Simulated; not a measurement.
# Mn6Zn2N2, r2SCAN: a self-consistent calculation at fixed positions

Program: an electronic-structure code (development build), plane waves with its own PAW datasets. The cell is a slab in vacuum. It was generated, and needn't be a real material.

## Input

Lengths are in Å, energies in eV and positions fractional. Keys for the starting density, mixing and convergence are left out.

```yaml
crystal:
  lattice:
    - [5.495247, 0.0, 0.0]
    - [-0.165557, 4.087518, 0.0]
    - [0.0, 0.0, 21.25473803]
  atoms:
    - { symbol: Mn, position: [0.863282, 0.495177, 0.40112648], spin: 4.5 }
    - { symbol: Mn, position: [0.393819, 0.555305, 0.53202627], spin: 4.5 }
    - { symbol: Mn, position: [0.132322, 0.058774, 0.46664546], spin: 4.5 }
    - { symbol: Mn, position: [0.619563, 0.021411, 0.59520779], spin: 4.5 }
    - { symbol: Mn, position: [0.362292, 0.522925, 0.39991083], spin: 4.5 }
    - { symbol: Mn, position: [0.885798, 0.525829, 0.53168162], spin: 4.5 }
    - { symbol: Zn, position: [0.633114, 0.011596, 0.47121822] }
    - { symbol: Zn, position: [0.124473, 0.034486, 0.59774497] }
    - { symbol: "N", position: [0.129646, 0.542696, 0.4661191] }
    - { symbol: "N", position: [0.611042, 0.575824, 0.60008917] }
kpoints:
  mp_grid: { grid: [4, 5, 1], shift: [0.0, 0.0, 0.0] }
magnetization:
  spin_polarized: true
scf:
  occupations: { method: fermi_dirac }
hamiltonian:
  pseudopotentials: { kind: paw }
  xc: r2scan
efield:
  axis: 3
  dipole_correction: true
  amplitude: -0.258
basis:
  ecutwfc: 500
```

## Result

- Free energy: -30842.9708 eV per cell, -3084.2971 eV per atom (its zero depends on the PAW datasets)
- Energy extrapolated to zero smearing: -30842.8726 eV per cell
- Valence electrons: 124
- k-points at the start of the run: 11
- Spin: collinear
- Total spin moment of the cell: about 8.1 μB

Electrons near each atom are the smooth valence density's integral over a sphere (radii in Å: Mn 1.40, Zn 1.40, N 1.02). The spheres may overlap, only waves up to 11 Å⁻¹ are summed, and the values aren't ionic charges. The spin moments are the program's own, from other spheres that don't overlap.

| Atom | Electrons | Spin moment, μB |
|---|---|---|
| Mn 1 | 14.13 | 3.62 |
| Mn 2 | 14.84 | 2.89 |
| Mn 3 | 14.50 | -3.29 |
| Mn 4 | 14.55 | -3.09 |
| Mn 5 | 14.28 | 3.44 |
| Mn 6 | 14.60 | 3.10 |
| Zn 7 | 11.43 | -0.06 |
| Zn 8 | 11.12 | 0.01 |
| N 9 | 5.18 | -0.01 |
| N 10 | 4.94 | 0.03 |

Long-wave Fourier components of the smooth valence density, as its integral over the cell times exp(-iG·r), in electrons:

| h k l | d, Å | Re | Im |
|---|---|---|---|
| 0 0 1 | 21.255 | -110 | 0.45 |
| 0 0 2 | 10.627 | 74.9 | -0.91 |
| 0 0 3 | 7.085 | -31.6 | 1.24 |
| 1 0 0 | 5.491 | -1.18 | -0.16 |
| 1 0 1 | 5.316 | -3.55 | -3.64 |
| 1 0 -1 | 5.316 | 4.17 | 5.08 |
| 0 0 4 | 5.314 | -4.39 | -1.21 |
| 1 0 2 | 4.878 | 8.44 | 5.35 |
| 1 0 -2 | 4.878 | -4.72 | -9.56 |
| 1 0 3 | 4.340 | -11.7 | -4.87 |
| 1 0 -3 | 4.340 | 3.23 | 12.2 |
| 0 0 5 | 4.251 | 23.1 | 0.66 |
| 0 1 0 | 4.088 | -12.3 | 1.64 |
| 0 1 1 | 4.014 | 10.4 | 14.1 |

This state isn't known to be the ground state.
